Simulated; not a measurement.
# O6Li2Cu2, PBE +U: a self-consistent calculation at fixed positions

Program: an electronic-structure code (development build), plane waves with its own PAW datasets. The cell is a known structure type with other elements put in, at an estimated volume. It was generated, and needn't be a real material.

## Input

Lengths are in Å, energies in eV and positions fractional. Keys for the starting density, mixing and convergence are left out.

```yaml
crystal:
  lattice:
    - [2.48504143, 4.30421304, 0.0]
    - [-2.48504143, 4.30421304, 0.0]
    - [0.0, -2.86947569, 4.46508476]
  atoms:
    - { symbol: O, position: [0.12973, 0.38053, 0.24999] }
    - { symbol: O, position: [0.73973, 0.12973, 0.24999] }
    - { symbol: O, position: [0.38053, 0.73973, 0.24999] }
    - { symbol: O, position: [0.23973, 0.88053, 0.74999] }
    - { symbol: O, position: [0.88053, 0.62973, 0.74999] }
    - { symbol: O, position: [0.62973, 0.23973, 0.74999] }
    - { symbol: Li, position: [0.3014, 0.3014, 0.9042] }
    - { symbol: Li, position: [0.8014, 0.8014, 0.4042] }
    - { symbol: Cu, position: [0.0198, 0.0198, 0.0594], spin: 1.0 }
    - { symbol: Cu, position: [0.5198, 0.5198, 0.5594], spin: 1.0 }
  symmetry: { detect: false, time_reversal: true }
kpoints:
  mp_grid: { grid: [5, 5, 4], shift: [0.0, 0.0, 0.5] }
magnetization:
  spin_polarized: true
scf:
  occupations: { method: gaussian, width: 0.1138 }
  lower_state_search: "off"
hamiltonian:
  pseudopotentials: { kind: paw }
  xc: pbe
  hubbard:
    projectors: all-electron-ortho-atomic
    sites: [{ species: Cu, l: d, u_eff: 6.57 }]
basis:
  ecutwfc: 420
```

## Result

- Free energy: -17049.0441 eV per cell, -1704.9044 eV per atom (its zero depends on the PAW datasets)
- Energy extrapolated to zero smearing: -17049.0179 eV per cell
- Valence electrons: 80
- k-points at the start of the run: 50
- Spin: collinear
- Total spin moment of the cell: about 3.4 μB

Electrons near each atom are the smooth valence density's integral over a sphere (radii in Å: O 0.95, Li 1.40, Cu 1.40). The spheres may overlap, only waves up to 11 Å⁻¹ are summed, and the values aren't ionic charges. The spin moments are the program's own, from other spheres that don't overlap.

| Atom | Electrons | Spin moment, μB |
|---|---|---|
| O 1 | 5.49 | 0.42 |
| O 2 | 5.49 | 0.42 |
| O 3 | 5.49 | 0.42 |
| O 4 | 5.49 | 0.42 |
| O 5 | 5.49 | 0.42 |
| O 6 | 5.49 | 0.42 |
| Li 7 | 3.51 | 0.00 |
| Li 8 | 3.51 | 0.00 |
| Cu 9 | 19.84 | 0.24 |
| Cu 10 | 19.84 | 0.24 |

Long-wave Fourier components of the smooth valence density, as its integral over the cell times exp(-iG·r), in electrons:

| h k l | d, Å | Re | Im |
|---|---|---|---|
| 0 1 -1 | 3.621 | 30.6 | 4.04 |
| 1 0 -1 | 3.621 | 30.6 | 4.04 |
| 1 1 0 | 3.621 | 30.6 | -4.04 |
| 0 1 1 | 2.643 | 21.4 | -15.4 |
| 1 0 1 | 2.643 | 21.4 | -15.4 |
| 1 1 -2 | 2.643 | 21.4 | 15.4 |
| 1 -1 0 | 2.485 | 18.9 | 0.00 |
| 1 2 -1 | 2.485 | 18.9 | 0.00 |
| 2 1 -1 | 2.485 | 18.9 | 0.00 |
| 0 0 2 | 2.232 | -1.20 | -13.7 |
| 1 -1 1 | 2.171 | 15.8 | -0.03 |
| 1 -1 -1 | 2.171 | -15.8 | -0.03 |
| 1 2 -2 | 2.171 | -15.8 | -0.03 |
| 2 1 -2 | 2.171 | 15.8 | 0.03 |

This state isn't known to be the ground state.
